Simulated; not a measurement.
# Ti, a composed functional: a self-consistent calculation at fixed positions

Program: an electronic-structure code (development build), plane waves with its own PAW datasets. The cell is a known structure type with other elements put in, at an estimated volume. It was generated, and needn't be a real material.

## Input

Lengths are in Å, energies in eV and positions fractional. Keys for the starting density, mixing and convergence are left out.

```yaml
crystal:
  lattice:
    - [0.0, 2.0471, 2.0471]
    - [2.0471, 0.0, 2.0471]
    - [2.0471, 2.0471, 0.0]
  atoms:
    - { symbol: Ti, position: [0.0, 0.0, 0.0] }
kpoints:
  mp_grid: { grid: [7, 7, 7], shift: [0.0, 0.0, 0.0] }
magnetization:
  spin_polarized: false
scf:
  occupations: { method: fermi_dirac }
  lower_state_search: "off"
hamiltonian:
  pseudopotentials: { kind: paw }
  xc: { exchange: { slater: 0.76, rpw86: 0.24 }, correlation: lda }
basis:
  ecutwfc: 420
```

## Result

- Free energy: -2472.6645 eV per cell, -2472.6645 eV per atom (its zero depends on the PAW datasets)
- Energy extrapolated to zero smearing: -2472.6338 eV per cell
- Valence electrons: 12
- k-points at the start of the run: 20
- Spin: not polarised

Electrons near each atom are the smooth valence density's integral over a sphere (radii in Å: Ti 1.40). The spheres may overlap, only waves up to 11 Å⁻¹ are summed, and the values aren't ionic charges.

| Atom | Electrons |
|---|---|
| Ti 1 | 10.99 |

Long-wave Fourier components of the smooth valence density, as its integral over the cell times exp(-iG·r), in electrons:

| h k l | d, Å | Re | Im |
|---|---|---|---|
| 0 0 1 | 2.364 | 5.83 | 0.00 |
| 0 1 0 | 2.364 | 5.83 | 0.00 |
| 1 0 0 | 2.364 | 5.83 | 0.00 |
| 1 1 1 | 2.364 | 5.83 | 0.00 |
| 0 1 1 | 2.047 | 4.97 | 0.00 |
| 1 0 1 | 2.047 | 4.97 | 0.00 |
| 1 1 0 | 2.047 | 4.97 | 0.00 |
| 0 1 -1 | 1.448 | 2.82 | 0.00 |
| 1 0 -1 | 1.448 | 2.82 | 0.00 |
| 1 1 2 | 1.448 | 2.82 | 0.00 |
| 1 2 1 | 1.448 | 2.82 | 0.00 |
| 1 -1 0 | 1.448 | 2.82 | 0.00 |
| 2 1 1 | 1.448 | 2.82 | 0.00 |
| 0 1 2 | 1.234 | 1.77 | 0.00 |

This state isn't known to be the ground state.
